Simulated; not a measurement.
# Eu2Ir2In8, PBE: a self-consistent calculation at fixed positions

Program: an electronic-structure code (development build), plane waves with its own PAW datasets. The cell is strained, with displaced atoms. It was generated, and needn't be a real material.

## Input

Lengths are in Å, energies in eV and positions fractional. Keys for the starting density, mixing and convergence are left out.

```yaml
crystal:
  lattice:
    - [4.511729, -0.00899, -0.004131]
    - [2.272673, -8.416721, -0.006134]
    - [0.006616, -0.003485, -7.204657]
  atoms:
    - { symbol: Eu, position: [0.37062, 0.250505, 0.750099] }
    - { symbol: Eu, position: [0.620723, 0.75092, 0.243176] }
    - { symbol: Ir, position: [0.73035, 0.554828, 0.746291] }
    - { symbol: Ir, position: [0.275611, 0.435323, 0.246891] }
    - { symbol: In, position: [0.183232, 0.625859, 0.954145] }
    - { symbol: In, position: [0.819987, 0.374958, 0.456222] }
    - { symbol: In, position: [0.812855, 0.372245, 0.045417] }
    - { symbol: In, position: [0.186325, 0.626619, 0.538781] }
    - { symbol: In, position: [0.57547, 0.864915, 0.745572] }
    - { symbol: In, position: [0.447644, 0.126269, 0.243791] }
    - { symbol: In, position: [0.999644, 0.99916, 0.009906] }
    - { symbol: In, position: [0.995268, 0.002922, 0.499684] }
kpoints:
  mp_grid: { grid: [4, 2, 3], shift: [0.0, 0.0, 0.0] }
magnetization:
  spin_polarized: false
scf:
  occupations: { method: fermi_dirac }
  lower_state_search: "off"
hamiltonian:
  pseudopotentials: { kind: paw }
  xc: pbe
basis:
  ecutwfc: 420
```

## Result

- Free energy: -86177.3869 eV per cell, -7181.4489 eV per atom (its zero depends on the PAW datasets)
- Energy extrapolated to zero smearing: -86176.4683 eV per cell
- Valence electrons: 172
- k-points at the start of the run: 14
- Spin: not polarised

Electrons near each atom are the smooth valence density's integral over a sphere (radii in Å: Eu 1.40, Ir 1.40, In 1.40). The spheres may overlap, only waves up to 11 Å⁻¹ are summed, and the values aren't ionic charges.

| Atom | Electrons |
|---|---|
| Eu 1 | 14.73 |
| Eu 2 | 14.74 |
| Ir 3 | 16.11 |
| Ir 4 | 16.10 |
| In 5 | 11.65 |
| In 6 | 11.68 |
| In 7 | 11.67 |
| In 8 | 11.64 |
| In 9 | 11.54 |
| In 10 | 11.58 |
| In 11 | 11.47 |
| In 12 | 11.45 |

Long-wave Fourier components of the smooth valence density, as its integral over the cell times exp(-iG·r), in electrons:

| h k l | d, Å | Re | Im |
|---|---|---|---|
| 0 1 0 | 8.412 | -22.8 | -0.64 |
| 0 0 1 | 7.205 | 0.54 | -1.06 |
| 0 1 1 | 5.475 | -6.53 | -1.51 |
| 0 1 -1 | 5.469 | 7.20 | 1.24 |
| 1 1 0 | 4.362 | -7.55 | 0.47 |
| 1 0 0 | 4.353 | -4.05 | 1.13 |
| 0 2 0 | 4.206 | 11.5 | 1.07 |
| 1 1 1 | 3.735 | 5.51 | -0.48 |
| 1 0 1 | 3.728 | -6.62 | 0.33 |
| 1 1 -1 | 3.728 | -5.87 | 1.62 |
| 1 0 -1 | 3.724 | 5.15 | -1.04 |
| 0 2 1 | 3.634 | 7.35 | -0.27 |
| 0 2 -1 | 3.631 | -8.81 | 0.78 |
| 0 0 2 | 3.602 | -15.9 | -3.65 |

This state isn't known to be the ground state.
